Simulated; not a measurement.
# S6N3B3, PBE: a self-consistent calculation at fixed positions

Program: an electronic-structure code (development build), plane waves with its own PAW datasets. The cell is a known structure type with other elements put in, at an estimated volume. It was generated, and needn't be a real material.

## Input

Lengths are in Å, energies in eV and positions fractional. Keys for the starting density, mixing and convergence are left out.

```yaml
crystal:
  lattice:
    - [4.112086, 2.374115, 3.198131]
    - [-4.112086, 2.374115, 3.198131]
    - [0.0, -4.74823, 3.198131]
  atoms:
    - { symbol: S, position: [0.4013, 0.8527, 0.7307] }
    - { symbol: S, position: [0.7307, 0.4013, 0.8527] }
    - { symbol: S, position: [0.8527, 0.7307, 0.4013] }
    - { symbol: "N", position: [0.8173, 0.0649, 0.1163] }
    - { symbol: "N", position: [0.1163, 0.8173, 0.0649] }
    - { symbol: "N", position: [0.0649, 0.1163, 0.8173] }
    - { symbol: S, position: [0.5937, 0.1396, 0.2667] }
    - { symbol: S, position: [0.2667, 0.5937, 0.1396] }
    - { symbol: S, position: [0.1396, 0.2667, 0.5937] }
    - { symbol: B, position: [0.1829, 0.936, 0.8769] }
    - { symbol: B, position: [0.8769, 0.1829, 0.936] }
    - { symbol: B, position: [0.936, 0.8769, 0.1829] }
kpoints:
  mp_grid: { grid: [3, 3, 3], shift: [0.0, 0.0, 0.0] }
magnetization:
  spin_polarized: false
scf:
  occupations: { method: methfessel_paxton, width: 0.1169 }
  lower_state_search: "off"
hamiltonian:
  pseudopotentials: { kind: paw }
  xc: pbe
basis:
  ecutwfc: 420
```

## Result

- Free energy: -7026.1829 eV per cell, -585.5152 eV per atom (its zero depends on the PAW datasets)
- Energy extrapolated to zero smearing: -7026.1846 eV per cell
- Valence electrons: 60
- k-points at the start of the run: 6
- Spin: not polarised

Electrons near each atom are the smooth valence density's integral over a sphere (radii in Å: S 1.32, N 1.02, B 1.15). The spheres may overlap, only waves up to 11 Å⁻¹ are summed, and the values aren't ionic charges.

| Atom | Electrons |
|---|---|
| S 1 | 5.53 |
| S 2 | 5.53 |
| S 3 | 5.53 |
| N 4 | 5.76 |
| N 5 | 5.76 |
| N 6 | 5.76 |
| S 7 | 5.56 |
| S 8 | 5.56 |
| S 9 | 5.56 |
| B 10 | 5.35 |
| B 11 | 5.35 |
| B 12 | 5.35 |

Long-wave Fourier components of the smooth valence density, as its integral over the cell times exp(-iG·r), in electrons:

| h k l | d, Å | Re | Im |
|---|---|---|---|
| 0 1 0 | 5.719 | 11.0 | -0.10 |
| 1 0 0 | 5.719 | 11.0 | -0.10 |
| 0 0 1 | 5.719 | 11.0 | -0.10 |
| 0 1 -1 | 4.112 | -1.75 | 0.63 |
| 1 0 -1 | 4.112 | -1.75 | -0.63 |
| 1 -1 0 | 4.112 | -1.75 | 0.63 |
| 1 1 0 | 3.979 | 10.2 | 0.18 |
| 0 1 1 | 3.979 | 10.2 | 0.18 |
| 1 0 1 | 3.979 | 10.2 | 0.18 |
| 1 1 -1 | 3.339 | -3.98 | 1.55 |
| 1 -1 1 | 3.339 | -3.98 | 1.55 |
| 1 -1 -1 | 3.339 | -3.98 | -1.55 |
| 1 1 1 | 3.198 | 31.9 | 1.04 |
| 0 2 0 | 2.859 | -3.41 | -1.73 |

This state isn't known to be the ground state.
